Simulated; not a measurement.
# BiSb, a composed functional: a self-consistent calculation at fixed positions

Program: an electronic-structure code (development build), plane waves with its own PAW datasets. The cell is a known structure type with other elements put in, at an estimated volume. It was generated, and needn't be a real material.

## Input

Lengths are in Å, energies in eV and positions fractional. Keys for the starting density, mixing and convergence are left out.

```yaml
crystal:
  lattice:
    - [0.0, 3.240619, 3.240619]
    - [3.240619, 0.0, 3.240619]
    - [3.240619, 3.240619, 0.0]
  atoms:
    - { symbol: Bi, position: [0.0, 0.0, 0.0] }
    - { symbol: Sb, position: [0.5, 0.5, 0.5] }
kpoints:
  mp_grid: { grid: [3, 3, 3], shift: [0, 0, 0] }
magnetization:
  spin_polarized: false
scf:
  occupations: { method: fermi_dirac }
hamiltonian:
  pseudopotentials: { kind: paw }
  xc: { exchange: pbe, correlation: pbe, exx: { coeff: 0.1 } }
basis:
  ecutwfc: 420
```

## Result

The hybrid ran on the mesh above. Its free energy and density were then corrected to a 5×5×5 mesh, by adding the change that a PBE run showed between the two meshes.

- Free energy: -18882.5460 eV per cell, -9441.2730 eV per atom (its zero depends on the PAW datasets)
- Valence electrons: 30
- k-points at the start of the run: 4
- Spin: not polarised

Electrons near each atom are the smooth valence density's integral over a sphere (radii in Å: Bi 1.40, Sb 1.40). The spheres may overlap, only waves up to 11 Å⁻¹ are summed, and the values aren't ionic charges.

| Atom | Electrons |
|---|---|
| Bi 1 | 12.70 |
| Sb 2 | 12.97 |

Long-wave Fourier components of the smooth valence density, as its integral over the cell times exp(-iG·r), in electrons:

| h k l | d, Å | Re | Im |
|---|---|---|---|
| 0 0 1 | 3.742 | -0.78 | 0.00 |
| 0 1 0 | 3.742 | -0.78 | 0.00 |
| 1 0 0 | 3.742 | -0.78 | 0.00 |
| 1 1 1 | 3.742 | -0.78 | 0.00 |
| 0 1 1 | 3.241 | 17.9 | 0.00 |
| 1 0 1 | 3.241 | 17.9 | 0.00 |
| 1 1 0 | 3.241 | 17.9 | 0.00 |
| 0 1 -1 | 2.292 | 12.4 | 0.00 |
| 1 0 -1 | 2.292 | 12.4 | 0.00 |
| 1 1 2 | 2.292 | 12.4 | 0.00 |
| 1 2 1 | 2.292 | 12.4 | 0.00 |
| 1 -1 0 | 2.292 | 12.4 | 0.00 |
| 2 1 1 | 2.292 | 12.4 | 0.00 |
| 0 1 2 | 1.954 | -1.47 | 0.00 |

This state isn't known to be the ground state.
